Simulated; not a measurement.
# I6As6, a composed functional: a self-consistent calculation at fixed positions

Program: an electronic-structure code (development build), plane waves with its own PAW datasets. The cell is a known structure type with other elements put in, then strained and with its atoms displaced. It was generated, and needn't be a real material.

## Input

Lengths are in Å, energies in eV and positions fractional. Keys for the starting density, mixing and convergence are left out.

```yaml
crystal:
  lattice:
    - [4.439861, 5.239261, -0.05501]
    - [4.445417, -5.244146, 0.058007]
    - [1.54509, 0.09121, -8.289954]
  atoms:
    - { symbol: I, position: [0.620707, 0.867979, 0.971849] }
    - { symbol: I, position: [0.867157, 0.615821, 0.45961] }
    - { symbol: I, position: [0.144598, 0.850818, 0.007287] }
    - { symbol: I, position: [0.856206, 0.148008, 0.499412] }
    - { symbol: I, position: [0.635998, 0.345891, 0.926563] }
    - { symbol: I, position: [0.349515, 0.634733, 0.417593] }
    - { symbol: As, position: [0.16171, 0.062582, 0.681457] }
    - { symbol: As, position: [0.074374, 0.173832, 0.17413] }
    - { symbol: As, position: [0.034475, 0.450408, 0.960392] }
    - { symbol: As, position: [0.461735, 0.042175, 0.458755] }
    - { symbol: As, position: [0.42418, 0.314374, 0.252488] }
    - { symbol: As, position: [0.327678, 0.409814, 0.753073] }
kpoints:
  mp_grid: { grid: [3, 3, 2], shift: [0.5, 0.5, 0.5] }
magnetization:
  spin_polarized: false
scf:
  occupations: { method: fermi_dirac, width: 0.0226 }
  lower_state_search: "off"
hamiltonian:
  pseudopotentials: { kind: paw }
  xc: { exchange: r2scan, correlation: pbesol }
basis:
  ecutwfc: 500
```

## Result

- Free energy: -74441.1455 eV per cell, -6203.4288 eV per atom (its zero depends on the PAW datasets)
- Energy extrapolated to zero smearing: -74441.1350 eV per cell
- Valence electrons: 192
- k-points at the start of the run: 9
- Spin: not polarised

Electrons near each atom are the smooth valence density's integral over a sphere (radii in Å: I 1.40, As 1.40). The spheres may overlap, only waves up to 11 Å⁻¹ are summed, and the values aren't ionic charges.

| Atom | Electrons |
|---|---|
| I 1 | 15.06 |
| I 2 | 15.05 |
| I 3 | 15.03 |
| I 4 | 15.03 |
| I 5 | 15.05 |
| I 6 | 15.03 |
| As 7 | 13.76 |
| As 8 | 13.81 |
| As 9 | 13.91 |
| As 10 | 13.91 |
| As 11 | 13.85 |
| As 12 | 13.80 |

Long-wave Fourier components of the smooth valence density, as its integral over the cell times exp(-iG·r), in electrons:

| h k l | d, Å | Re | Im |
|---|---|---|---|
| 0 0 1 | 8.289 | 1.32 | -2.59 |
| 0 1 0 | 6.727 | 0.48 | -24.4 |
| 1 0 0 | 6.694 | -0.06 | -21.1 |
| 1 0 1 | 5.651 | 6.41 | 1.76 |
| 0 1 1 | 5.581 | -4.70 | -0.91 |
| 1 -1 0 | 5.241 | 5.83 | -1.38 |
| 0 1 -1 | 4.927 | -6.57 | 1.95 |
| 1 0 -1 | 4.855 | 5.99 | -4.10 |
| 1 -1 1 | 4.474 | 2.08 | -1.86 |
| 1 -1 -1 | 4.386 | -1.42 | -5.29 |
| 1 1 0 | 4.368 | 1.61 | -0.30 |
| 1 1 1 | 4.193 | -0.41 | 0.78 |
| 0 0 2 | 4.144 | 44.5 | 24.0 |
| 1 0 2 | 3.795 | -4.35 | 10.5 |

This state isn't known to be the ground state.
